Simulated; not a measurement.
# La6I, r2SCAN: a self-consistent calculation at fixed positions

Program: an electronic-structure code (development build), plane waves with its own PAW datasets. The system is an isolated atom, molecule or cluster in a periodic box.

## Input

Lengths are in Å, energies in eV and positions fractional. Keys for the starting density, mixing and convergence are left out.

```yaml
crystal:
  lattice:
    - [13.122334, 0.0, 0.0]
    - [0.0, 14.125995, 0.0]
    - [0.0, 0.0, 12.788628]
  atoms:
    - { symbol: La, position: [0.69661762, 0.338713473, 0.617587192] }
    - { symbol: La, position: [0.592630079, 0.680873794, 0.688701174] }
    - { symbol: I, position: [0.527547104, 0.507792052, 0.515563974] }
    - { symbol: La, position: [0.632552756, 0.378040821, 0.311298826] }
    - { symbol: La, position: [0.523615405, 0.718173136, 0.376716792] }
    - { symbol: La, position: [0.41466097, 0.281826864, 0.504794893] }
    - { symbol: La, position: [0.30338238, 0.620970211, 0.580535068] }
kpoints:
  mp_grid: { grid: [1, 1, 1], shift: [0.0, 0.0, 0.0] }
magnetization:
  spin_polarized: false
scf:
  occupations: { method: cold, width: 0.0979 }
  lower_state_search: "off"
hamiltonian:
  pseudopotentials: { kind: paw }
  xc: r2scan
total_charge: 1
basis:
  ecutwfc: 500
```

## Result

- Free energy: -45100.0599 eV per cell, -6442.8657 eV per atom (its zero depends on the PAW datasets)
- Energy extrapolated to zero smearing: -45100.0665 eV per cell
- Valence electrons: 82
- k-points at the start of the run: 1
- Spin: not polarised

Electrons near each atom are the smooth valence density's integral over a sphere (radii in Å: La 1.40, I 1.40). The spheres may overlap, only waves up to 11 Å⁻¹ are summed, and the values aren't ionic charges.

| Atom | Electrons |
|---|---|
| La 1 | 8.09 |
| La 2 | 8.09 |
| I 3 | 15.08 |
| La 4 | 8.09 |
| La 5 | 8.08 |
| La 6 | 8.09 |
| La 7 | 8.08 |

Long-wave Fourier components of the smooth valence density, as its integral over the cell times exp(-iG·r), in electrons:

| h k l | d, Å | Re | Im |
|---|---|---|---|
| 0 1 0 | 14.126 | -45.5 | 1.39 |
| 1 0 0 | 13.122 | -57.3 | 12.2 |
| 0 0 1 | 12.789 | -58.0 | 6.52 |
| 1 1 0 | 9.614 | 39.4 | -11.9 |
| 1 -1 0 | 9.614 | 23.9 | -3.42 |
| 0 1 1 | 9.481 | 28.2 | -3.07 |
| 0 1 -1 | 9.481 | 38.5 | 5.75 |
| 1 0 1 | 9.159 | 42.3 | -3.05 |
| 1 0 -1 | 9.159 | 40.6 | -2.11 |
| 1 1 1 | 7.685 | -28.2 | 4.15 |
| 1 1 -1 | 7.685 | -30.3 | 1.59 |
| 1 -1 1 | 7.685 | -24.7 | 3.33 |
| 1 -1 -1 | 7.685 | -13.4 | 0.80 |
| 0 2 0 | 7.063 | -9.28 | -0.35 |

This state isn't known to be the ground state.
